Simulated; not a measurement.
# S4Cu2Al2, PBE +U: a self-consistent calculation at fixed positions

Program: an electronic-structure code (development build), plane waves with its own PAW datasets. The cell is a known structure type with other elements put in, at an estimated volume. It was generated, and needn't be a real material.

## Input

Lengths are in Å, energies in eV and positions fractional. Keys for the starting density, mixing and convergence are left out.

```yaml
crystal:
  lattice:
    - [0.0, 5.43631048, 0.0]
    - [5.43631048, 0.0, 0.0]
    - [2.71815524, 2.71815524, -5.28532877]
  atoms:
    - { symbol: S, position: [0.375, 0.385, 0.75] }
    - { symbol: S, position: [0.615, 0.125, 0.25] }
    - { symbol: S, position: [0.875, 0.865, 0.75] }
    - { symbol: S, position: [0.135, 0.625, 0.25] }
    - { symbol: Cu, position: [0.0, 0.0, 0.0] }
    - { symbol: Cu, position: [0.75, 0.25, 0.5] }
    - { symbol: Al, position: [0.5, 0.5, 0.0] }
    - { symbol: Al, position: [0.25, 0.75, 0.5] }
kpoints:
  mp_grid: { grid: [4, 4, 4], shift: [0.0, 0.0, 0.5] }
magnetization:
  spin_polarized: true
scf:
  occupations: { method: fermi_dirac }
hamiltonian:
  pseudopotentials: { kind: paw }
  xc: pbe
  hubbard:
    projectors: all-electron-ortho-atomic
    sites:
      - { species: Cu, l: d, u_eff: 2.12 }
      - { species: S, l: p, u_eff: 0.0 }
    v: [{ species: [Cu, S], l: [d, p], v: 0.34, r_cut: 2.837 }]
basis:
  ecutwfc: 420
```

## Result

- Free energy: -17939.7715 eV per cell, -2242.4714 eV per atom (its zero depends on the PAW datasets)
- Energy extrapolated to zero smearing: -17939.7715 eV per cell
- Valence electrons: 68
- k-points at the start of the run: 11
- Spin: collinear, with every site's spin moment under 0.01 μB

Electrons near each atom are the smooth valence density's integral over a sphere (radii in Å: S 1.32, Cu 1.40, Al 1.40). The spheres may overlap, only waves up to 11 Å⁻¹ are summed, and the values aren't ionic charges.

| Atom | Electrons |
|---|---|
| S 1 | 5.49 |
| S 2 | 5.49 |
| S 3 | 5.49 |
| S 4 | 5.49 |
| Cu 5 | 18.62 |
| Cu 6 | 18.62 |
| Al 7 | 2.36 |
| Al 8 | 2.36 |

Long-wave Fourier components of the smooth valence density, as its integral over the cell times exp(-iG·r), in electrons:

| h k l | d, Å | Re | Im |
|---|---|---|---|
| 0 1 0 | 4.834 | 15.1 | -15.1 |
| 0 1 1 | 4.834 | 15.1 | 15.1 |
| 1 0 0 | 4.834 | 15.1 | 15.1 |
| 1 0 1 | 4.834 | 15.1 | -15.1 |
| 1 1 0 | 3.109 | 30.7 | 11.2 |
| 1 1 2 | 3.109 | 30.7 | -11.2 |
| 1 -1 1 | 3.109 | 30.7 | 11.2 |
| 1 -1 -1 | 3.109 | 30.7 | -11.2 |
| 0 1 2 | 2.957 | 14.4 | -14.4 |
| 0 1 -1 | 2.957 | 14.4 | 14.4 |
| 1 0 2 | 2.957 | 14.4 | 14.4 |
| 1 0 -1 | 2.957 | 14.4 | -14.4 |
| 0 2 1 | 2.718 | 19.7 | 0.00 |
| 2 0 1 | 2.718 | 19.7 | 0.00 |

This state isn't known to be the ground state.
